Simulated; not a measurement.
# RbH6, PBE: a self-consistent calculation at fixed positions

Program: an electronic-structure code (development build), plane waves with its own PAW datasets. The system is an isolated atom, molecule or cluster in a periodic box.

## Input

Lengths are in Å, energies in eV and positions fractional. Keys for the starting density, mixing and convergence are left out.

```yaml
crystal:
  lattice:
    - [14.950606, 0.0, 0.0]
    - [0.0, 15.199894, 0.0]
    - [0.0, 0.0, 14.831535]
  atoms:
    - { symbol: Rb, position: [0.498119105, 0.499535145, 0.499835413] }
    - { symbol: H, position: [0.554751776, 0.529950111, 0.647434697] }
    - { symbol: H, position: [0.501103019, 0.65597889, 0.47010749] }
    - { symbol: H, position: [0.440001556, 0.47672857, 0.352565303] }
    - { symbol: H, position: [0.494990108, 0.34402111, 0.531150978] }
    - { symbol: H, position: [0.349757349, 0.514040636, 0.56055154] }
    - { symbol: H, position: [0.650242651, 0.483700761, 0.442829038] }
kpoints:
  mp_grid: { grid: [1, 1, 1], shift: [0.0, 0.0, 0.0] }
magnetization:
  spin_polarized: true
scf:
  occupations: { method: fermi_dirac }
hamiltonian:
  pseudopotentials: { kind: paw }
  xc: pbe
basis:
  ecutwfc: 420
```

## Result

- Free energy: -3350.2381 eV per cell, -478.6054 eV per atom (its zero depends on the PAW datasets)
- Energy extrapolated to zero smearing: -3350.2315 eV per cell
- Valence electrons: 15
- k-points at the start of the run: 1
- Spin: collinear
- Total spin moment of the cell: about 5.0 μB

Electrons near each atom are the smooth valence density's integral over a sphere (radii in Å: Rb 1.40, H 0.66). The spheres may overlap, only waves up to 11 Å⁻¹ are summed, and the values aren't ionic charges. The spin moments are the program's own, from other spheres that don't overlap.

| Atom | Electrons | Spin moment, μB |
|---|---|---|
| Rb 1 | 7.50 | 0.13 |
| H 2 | 0.49 | 0.64 |
| H 3 | 0.49 | 0.66 |
| H 4 | 0.49 | 0.64 |
| H 5 | 0.49 | 0.66 |
| H 6 | 0.49 | 0.66 |
| H 7 | 0.48 | 0.67 |

Long-wave Fourier components of the smooth valence density, as its integral over the cell times exp(-iG·r), in electrons:

| h k l | d, Å | Re | Im |
|---|---|---|---|
| 0 1 0 | 15.200 | -13.6 | 0.01 |
| 1 0 0 | 14.951 | -13.6 | -0.16 |
| 0 0 1 | 14.832 | -13.5 | 0.02 |
| 1 1 0 | 10.659 | 12.2 | 0.14 |
| 1 -1 0 | 10.659 | 12.2 | 0.16 |
| 0 1 1 | 10.615 | 12.2 | 0.00 |
| 0 1 -1 | 10.615 | 12.2 | 0.02 |
| 1 0 1 | 10.529 | 12.3 | 0.11 |
| 1 0 -1 | 10.529 | 12.2 | 0.16 |
| 1 1 1 | 8.655 | -11.1 | -0.13 |
| 1 1 -1 | 8.655 | -11.0 | -0.12 |
| 1 -1 1 | 8.655 | -11.0 | -0.09 |
| 1 -1 -1 | 8.655 | -11.0 | -0.14 |
| 0 2 0 | 7.600 | 10.5 | -0.01 |

This state isn't known to be the ground state.
